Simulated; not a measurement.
# Cu3Sc, r2SCAN: a self-consistent calculation at fixed positions

Program: an electronic-structure code (development build), plane waves with its own PAW datasets. The cell is a known structure type with other elements put in, then strained and with its atoms displaced. It was generated, and needn't be a real material.

## Input

Lengths are in Å, energies in eV and positions fractional. Keys for the starting density, mixing and convergence are left out.

```yaml
crystal:
  lattice:
    - [3.72207, 0.114589, -0.019916]
    - [0.114589, 3.777847, 0.022501]
    - [-0.019916, 0.022501, 3.799523]
  atoms:
    - { symbol: Cu, position: [0.027923, 0.493807, 0.499688] }
    - { symbol: Cu, position: [0.528595, 0.032942, 0.425828] }
    - { symbol: Cu, position: [0.504581, 0.498, 0.985463] }
    - { symbol: Sc, position: [0.01727, 0.103683, 0.963723] }
kpoints:
  mp_grid: { grid: [5, 5, 5], shift: [0.0, 0.5, 0.5] }
magnetization:
  spin_polarized: false
scf:
  occupations: { method: fermi_dirac, width: 0.0149 }
  lower_state_search: "off"
hamiltonian:
  pseudopotentials: { kind: paw }
  xc: r2scan
basis:
  ecutwfc: 500
```

## Result

- Free energy: -22033.2969 eV per cell, -5508.3242 eV per atom (its zero depends on the PAW datasets)
- Energy extrapolated to zero smearing: -22033.2962 eV per cell
- Valence electrons: 68
- k-points at the start of the run: 63
- Spin: not polarised

Electrons near each atom are the smooth valence density's integral over a sphere (radii in Å: Cu 1.40, Sc 1.40). The spheres may overlap, only waves up to 11 Å⁻¹ are summed, and the values aren't ionic charges.

| Atom | Electrons |
|---|---|
| Cu 1 | 18.89 |
| Cu 2 | 18.79 |
| Cu 3 | 18.88 |
| Sc 4 | 9.98 |

Long-wave Fourier components of the smooth valence density, as its integral over the cell times exp(-iG·r), in electrons:

| h k l | d, Å | Re | Im |
|---|---|---|---|
| 0 0 1 | 3.799 | -6.98 | -4.05 |
| 0 1 0 | 3.772 | -10.3 | -8.71 |
| 1 0 0 | 3.717 | -8.46 | -0.29 |
| 1 1 0 | 2.732 | -8.60 | 2.95 |
| 0 1 1 | 2.694 | -8.10 | -6.80 |
| 1 0 -1 | 2.672 | -10.9 | -6.10 |
| 0 1 -1 | 2.660 | -7.07 | 5.85 |
| 1 0 1 | 2.642 | -8.44 | 6.06 |
| 1 -1 0 | 2.570 | -8.48 | 4.75 |
| 1 1 1 | 2.219 | 40.5 | -2.07 |
| 1 1 -1 | 2.217 | 34.9 | -16.0 |
| 1 -1 -1 | 2.145 | 38.6 | -7.87 |
| 1 -1 1 | 2.113 | 36.9 | 6.71 |
| 0 0 2 | 1.900 | 31.5 | 12.4 |

This state isn't known to be the ground state.
